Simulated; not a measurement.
# Pt2Si2Yb, PBE with spin-orbit coupling: a self-consistent calculation at fixed positions

Program: an electronic-structure code (development build), plane waves with its own PAW datasets. The cell matches entry 1538211 of the Crystallography Open Database, at 1.008 times its volume per atom.

## Input

Lengths are in Å, energies in eV and positions fractional. Keys for the starting density, mixing and convergence are left out.

```yaml
crystal:
  lattice:
    - [0.0, 4.132823, 0.0]
    - [4.132823, 0.0, 0.0]
    - [2.066411, 2.066411, -4.967438]
  atoms:
    - { symbol: Pt, position: [0.75, 0.25, 0.5] }
    - { symbol: Pt, position: [0.25, 0.75, 0.5] }
    - { symbol: Si, position: [0.375, 0.375, 0.25] }
    - { symbol: Si, position: [0.625, 0.625, 0.75] }
    - { symbol: Yb, position: [0.0, 0.0, 0.0] }
kpoints:
  mp_grid: { grid: [5, 5, 4], shift: [0.0, 0.0, 0.0] }
magnetization:
  noncollinear: true
  spin_orbit: true
scf:
  occupations: { method: fermi_dirac }
hamiltonian:
  pseudopotentials: { kind: paw_fr }
  xc: pbe
basis:
  ecutwfc: 420
```

## Result

- Free energy: -40202.4404 eV per cell, -8040.4881 eV per atom (its zero depends on the PAW datasets)
- Energy extrapolated to zero smearing: -40202.3392 eV per cell
- Valence electrons: 68
- k-points at the start of the run: 33
- Spin: spinor wavefunctions, with every site's spin moment under 0.01 μB

Electrons near each atom are the smooth valence density's integral over a sphere (radii in Å: Pt 1.40, Si 1.40, Yb 1.40). The spheres may overlap, only waves up to 11 Å⁻¹ are summed, and the values aren't ionic charges.

| Atom | Electrons |
|---|---|
| Pt 1 | 17.31 |
| Pt 2 | 17.31 |
| Si 3 | 3.91 |
| Si 4 | 3.91 |
| Yb 5 | 21.99 |

Long-wave Fourier components of the smooth valence density, as its integral over the cell times exp(-iG·r), in electrons:

| h k l | d, Å | Re | Im |
|---|---|---|---|
| 0 0 1 | 4.967 | -9.18 | 0.00 |
| 0 1 0 | 3.816 | 15.9 | 0.00 |
| 0 1 1 | 3.816 | 15.9 | 0.00 |
| 1 0 1 | 3.816 | 15.9 | 0.00 |
| 1 0 0 | 3.816 | 15.9 | 0.00 |
| 1 1 1 | 2.922 | -3.10 | 0.00 |
| 1 -1 0 | 2.922 | -3.10 | 0.00 |
| 0 1 -1 | 2.584 | 15.7 | 0.00 |
| 1 0 2 | 2.584 | 15.7 | 0.00 |
| 0 1 2 | 2.584 | 15.7 | 0.00 |
| 1 0 -1 | 2.584 | 15.7 | 0.00 |
| 1 1 0 | 2.519 | 32.5 | 0.00 |
| 1 1 2 | 2.519 | 32.5 | 0.00 |
| 1 -1 1 | 2.519 | 32.5 | 0.00 |

This state isn't known to be the ground state.
